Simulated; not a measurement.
# MnC2N2S2, r2SCAN: a self-consistent calculation at fixed positions

Program: an electronic-structure code (development build), plane waves with its own PAW datasets. The cell is a known structure type with other elements put in, at an estimated volume. It was generated, and needn't be a real material.

## Input

Lengths are in Å, energies in eV and positions fractional. Keys for the starting density, mixing and convergence are left out.

```yaml
crystal:
  lattice:
    - [3.89643535, 0.0, 0.0]
    - [1.65224075, 5.16137729, 0.0]
    - [0.51865089, 1.09958023, 5.9137669]
  atoms:
    - { symbol: Mn, position: [0.0, 0.0, 0.0] }
    - { symbol: C, position: [0.22451, 0.51547, 0.78756] }
    - { symbol: C, position: [0.77549, 0.48453, 0.21244] }
    - { symbol: "N", position: [0.84415, 0.28463, 0.15861] }
    - { symbol: "N", position: [0.15585, 0.71537, 0.84139] }
    - { symbol: S, position: [0.32667, 0.22294, 0.71543] }
    - { symbol: S, position: [0.67333, 0.77706, 0.28457] }
kpoints:
  mp_grid: { grid: [5, 4, 3], shift: [0.0, 0.5, 0.0] }
magnetization:
  spin_polarized: true
scf:
  occupations: { method: methfessel_paxton, width: 0.0401 }
hamiltonian:
  pseudopotentials: { kind: paw }
  xc: r2scan
basis:
  ecutwfc: 500
```

## Result

- Free energy: -6988.3284 eV per cell, -998.3326 eV per atom (its zero depends on the PAW datasets)
- Energy extrapolated to zero smearing: -6988.3284 eV per cell
- Valence electrons: 45
- k-points at the start of the run: 30
- Spin: collinear
- Total spin moment of the cell: about 5.0 μB

Electrons near each atom are the smooth valence density's integral over a sphere (radii in Å: Mn 1.40, C 1.06, N 1.02, S 1.32). The spheres may overlap, only waves up to 11 Å⁻¹ are summed, and the values aren't ionic charges. The spin moments are the program's own, from other spheres that don't overlap.

| Atom | Electrons | Spin moment, μB |
|---|---|---|
| Mn 1 | 14.66 | 3.68 |
| C 2 | 4.94 | 0.03 |
| C 3 | 4.94 | 0.03 |
| N 4 | 5.53 | 0.00 |
| N 5 | 5.53 | 0.00 |
| S 6 | 5.70 | 0.04 |
| S 7 | 5.70 | 0.04 |

Long-wave Fourier components of the smooth valence density, as the integral over the cell of the density times exp(-iG·r), in electrons:

| h k l | d, Å | Re | Im |
|---|---|---|---|
| 0 0 1 | 5.914 | 17.7 | 0.00 |
| 0 1 0 | 5.074 | 6.09 | 0.00 |
| 0 1 1 | 4.255 | 9.84 | 0.00 |
| 1 0 0 | 3.710 | 13.5 | 0.00 |
| 0 1 -1 | 3.544 | 9.30 | 0.00 |
| 1 1 0 | 3.531 | 9.94 | 0.00 |
| 1 1 1 | 3.259 | 3.80 | 0.00 |
| 1 0 1 | 3.181 | 27.8 | 0.00 |
| 1 0 -1 | 3.105 | -0.66 | 0.00 |
| 0 0 2 | 2.957 | -0.88 | 0.00 |
| 1 1 -1 | 2.847 | 22.6 | 0.00 |
| 0 1 2 | 2.786 | 5.58 | 0.00 |
| 1 -1 0 | 2.646 | 6.25 | 0.00 |
| 0 2 0 | 2.537 | 3.68 | 0.00 |

This state isn't known to be the ground state.
